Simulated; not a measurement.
# Bi2S2Br2, PBE: a self-consistent calculation at fixed positions

Program: an electronic-structure code (development build), plane waves with its own PAW datasets. The cell is a known structure type with other elements put in, at an estimated volume. It was generated, and needn't be a real material.

## Input

Lengths are in Å, energies in eV and positions fractional. Keys for the starting density, mixing and convergence are left out.

```yaml
crystal:
  lattice:
    - [4.176522, 0.0, 0.0]
    - [0.0, 4.176522, 0.0]
    - [0.0, 0.0, 8.614344]
  atoms:
    - { symbol: Bi, position: [0.0, 0.5, 0.154] }
    - { symbol: Bi, position: [0.5, 0.0, 0.846] }
    - { symbol: S, position: [0.0, 0.0, 0.0] }
    - { symbol: S, position: [0.5, 0.5, 0.0] }
    - { symbol: Br, position: [0.0, 0.5, 0.653] }
    - { symbol: Br, position: [0.5, 0.0, 0.347] }
kpoints:
  mp_grid: { grid: [4, 4, 2], shift: [0.5, 0.5, 0.0] }
magnetization:
  spin_polarized: false
scf:
  occupations: { method: methfessel_paxton, width: 0.2207 }
  lower_state_search: "off"
hamiltonian:
  pseudopotentials: { kind: paw }
  xc: pbe
basis:
  ecutwfc: 420
```

## Result

- Free energy: -32163.3931 eV per cell, -5360.5655 eV per atom (its zero depends on the PAW datasets)
- Energy extrapolated to zero smearing: -32163.3933 eV per cell
- Valence electrons: 56
- k-points at the start of the run: 6
- Spin: not polarised

Electrons near each atom are the smooth valence density's integral over a sphere (radii in Å: Bi 1.40, S 1.32, Br 1.40). The spheres may overlap, only waves up to 11 Å⁻¹ are summed, and the values aren't ionic charges.

| Atom | Electrons |
|---|---|
| Bi 1 | 12.93 |
| Bi 2 | 12.93 |
| S 3 | 5.79 |
| S 4 | 5.79 |
| Br 5 | 6.00 |
| Br 6 | 6.00 |

Long-wave Fourier components of the smooth valence density, as its integral over the cell times exp(-iG·r), in electrons:

| h k l | d, Å | Re | Im |
|---|---|---|---|
| 0 0 1 | 8.614 | 18.9 | 0.00 |
| 0 0 2 | 4.307 | -2.57 | 0.00 |
| 0 1 1 | 3.758 | 0.00 | 9.14 |
| 0 1 -1 | 3.758 | 0.00 | -9.14 |
| 1 0 1 | 3.758 | 0.00 | -9.14 |
| 1 0 -1 | 3.758 | 0.00 | 9.14 |
| 0 1 2 | 2.998 | 0.00 | 20.0 |
| 0 1 -2 | 2.998 | 0.00 | -20.0 |
| 1 0 2 | 2.998 | 0.00 | -20.0 |
| 1 0 -2 | 2.998 | 0.00 | 20.0 |
| 1 1 0 | 2.953 | -15.7 | 0.00 |
| 1 -1 0 | 2.953 | -15.7 | 0.00 |
| 0 0 3 | 2.871 | -4.55 | 0.00 |
| 1 1 1 | 2.794 | -0.73 | 0.00 |

This state isn't known to be the ground state.
